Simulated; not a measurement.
# Au2YbSi2, r2SCAN +U with spin-orbit coupling: a self-consistent calculation at fixed positions

Program: an electronic-structure code (development build), plane waves with its own PAW datasets. The cell is a known structure type with other elements put in, at an estimated volume. It was generated, and needn't be a real material.

## Input

Lengths are in Å, energies in eV and positions fractional. Keys for the starting density, mixing and convergence are left out.

```yaml
crystal:
  lattice:
    - [0.0, 4.267755, 0.0]
    - [4.267755, 0.0, 0.0]
    - [2.133877, 2.133877, -4.951377]
  atoms:
    - { symbol: Au, position: [0.75, 0.25, 0.5] }
    - { symbol: Au, position: [0.25, 0.75, 0.5] }
    - { symbol: Yb, position: [0.0, 0.0, 0.0] }
    - { symbol: Si, position: [0.363, 0.363, 0.274] }
    - { symbol: Si, position: [0.637, 0.637, 0.726] }
kpoints:
  mp_grid: { grid: [5, 5, 4], shift: [0.5, 0.5, 0.0] }
magnetization:
  noncollinear: true
  spin_orbit: true
scf:
  occupations: { method: fermi_dirac }
hamiltonian:
  pseudopotentials: { kind: paw_fr }
  xc: r2scan
  hubbard:
    projectors: all-electron-ortho-atomic
    sites: [{ species: Yb, l: f, u: 2.43, j: 0.78 }]
basis:
  ecutwfc: 500
```

## Result

- Free energy: -41338.5892 eV per cell, -8267.7178 eV per atom (its zero depends on the PAW datasets)
- Energy extrapolated to zero smearing: -41338.5406 eV per cell
- Valence electrons: 70
- k-points at the start of the run: 33
- Spin: spinor wavefunctions, with every site's spin moment under 0.01 μB

Electrons near each atom are the smooth valence density's integral over a sphere (radii in Å: Au 1.40, Yb 1.40, Si 1.40). The spheres may overlap, only waves up to 11 Å⁻¹ are summed, and the values aren't ionic charges.

| Atom | Electrons |
|---|---|
| Au 1 | 18.30 |
| Au 2 | 18.30 |
| Yb 3 | 22.00 |
| Si 4 | 3.76 |
| Si 5 | 3.76 |

Eigenvalues of the Hubbard occupation matrices (spin and orbital together):

- Yb 3 4f: 0.96 0.96 0.97 0.97 0.97 0.97 0.98 0.98 1.00 1.00 1.00 1.00 1.00 1.00

Long-wave Fourier components of the smooth valence density, as its integral over the cell times exp(-iG·r), in electrons:

| h k l | d, Å | Re | Im |
|---|---|---|---|
| 0 0 1 | 4.951 | -11.7 | 0.00 |
| 0 1 0 | 3.919 | 16.3 | 0.00 |
| 0 1 1 | 3.919 | 16.3 | 0.00 |
| 1 0 0 | 3.919 | 16.3 | 0.00 |
| 1 0 1 | 3.919 | 16.3 | 0.00 |
| 1 1 1 | 3.018 | -4.94 | 0.00 |
| 1 -1 0 | 3.018 | -4.94 | 0.00 |
| 0 1 2 | 2.611 | 16.1 | 0.00 |
| 0 1 -1 | 2.611 | 16.1 | 0.00 |
| 1 0 2 | 2.611 | 16.1 | 0.00 |
| 1 0 -1 | 2.611 | 16.1 | 0.00 |
| 1 1 0 | 2.577 | 34.8 | 0.00 |
| 1 1 2 | 2.577 | 34.8 | 0.00 |
| 1 -1 1 | 2.577 | 34.8 | 0.00 |

This state isn't known to be the ground state.
